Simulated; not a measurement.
# In8S8, PBE: a self-consistent calculation at fixed positions

Program: an electronic-structure code (development build), plane waves with its own PAW datasets. The cell is a slab in vacuum. It was generated, and needn't be a real material.

## Input

Lengths are in Å, energies in eV and positions fractional. Keys for the starting density, mixing and convergence are left out.

```yaml
crystal:
  lattice:
    - [3.707022, 0.0, 0.0]
    - [0.08247, -3.826279, 0.0]
    - [0.0, 0.0, 30.683285]
  atoms:
    - { symbol: In, position: [0.032735, 0.984726, 0.130395] }
    - { symbol: In, position: [0.990045, 0.999716, 0.47733] }
    - { symbol: In, position: [0.416845, 0.565113, 0.303792] }
    - { symbol: In, position: [0.359722, 0.571098, 0.651165] }
    - { symbol: In, position: [0.922462, 0.045998, 0.04476] }
    - { symbol: In, position: [0.887644, 0.064022, 0.393403] }
    - { symbol: In, position: [0.545204, 0.463228, 0.220017] }
    - { symbol: In, position: [0.495943, 0.514462, 0.568227] }
    - { symbol: S, position: [0.993687, 0.004682, 0.21227] }
    - { symbol: S, position: [0.949218, 0.037318, 0.559031] }
    - { symbol: S, position: [0.46207, 0.5008, 0.036679] }
    - { symbol: S, position: [0.429526, 0.535701, 0.386711] }
    - { symbol: S, position: [0.946802, 0.008874, 0.30945] }
    - { symbol: S, position: [0.916843, 0.040522, 0.65987] }
    - { symbol: S, position: [0.50697, 0.501357, 0.135341] }
    - { symbol: S, position: [0.453181, 0.540483, 0.48535] }
kpoints:
  mp_grid: { grid: [5, 5, 1], shift: [0.5, 0.0, 0.0] }
magnetization:
  spin_polarized: false
scf:
  occupations: { method: fermi_dirac }
  lower_state_search: "off"
hamiltonian:
  pseudopotentials: { kind: paw }
  xc: pbe
basis:
  ecutwfc: 420
```

## Result

- Free energy: -52002.3686 eV per cell, -3250.1480 eV per atom (its zero depends on the PAW datasets)
- Energy extrapolated to zero smearing: -52002.3115 eV per cell
- Valence electrons: 152
- k-points at the start of the run: 13
- Spin: not polarised

Electrons near each atom are the smooth valence density's integral over a sphere (radii in Å: In 1.40, S 1.32). The spheres may overlap, only waves up to 11 Å⁻¹ are summed, and the values aren't ionic charges.

| Atom | Electrons |
|---|---|
| In 1 | 11.59 |
| In 2 | 11.63 |
| In 3 | 11.63 |
| In 4 | 11.51 |
| In 5 | 11.49 |
| In 6 | 11.60 |
| In 7 | 11.61 |
| In 8 | 11.61 |
| S 9 | 5.48 |
| S 10 | 5.45 |
| S 11 | 5.33 |
| S 12 | 5.46 |
| S 13 | 5.47 |
| S 14 | 5.34 |
| S 15 | 5.42 |
| S 16 | 5.46 |

Long-wave Fourier components of the smooth valence density, as its integral over the cell times exp(-iG·r), in electrons:

| h k l | d, Å | Re | Im |
|---|---|---|---|
| 0 0 1 | 30.683 | -33.0 | -46.3 |
| 0 0 2 | 15.342 | 10.9 | -31.2 |
| 0 0 3 | 10.228 | 6.55 | -1.48 |
| 0 0 4 | 7.671 | -8.52 | -6.90 |
| 0 0 5 | 6.137 | 1.06 | -14.6 |
| 0 0 6 | 5.114 | 9.18 | -5.45 |
| 0 0 7 | 4.383 | -4.77 | -2.31 |
| 0 0 8 | 3.835 | -2.81 | -15.5 |
| 0 1 0 | 3.826 | 0.75 | 0.69 |
| 0 1 1 | 3.797 | 4.41 | -9.43 |
| 0 1 -1 | 3.797 | 10.3 | 1.75 |
| 0 1 2 | 3.713 | 18.6 | 2.24 |
| 0 1 -2 | 3.713 | 14.7 | -9.24 |
| 1 0 0 | 3.706 | 1.13 | 0.62 |

This state isn't known to be the ground state.
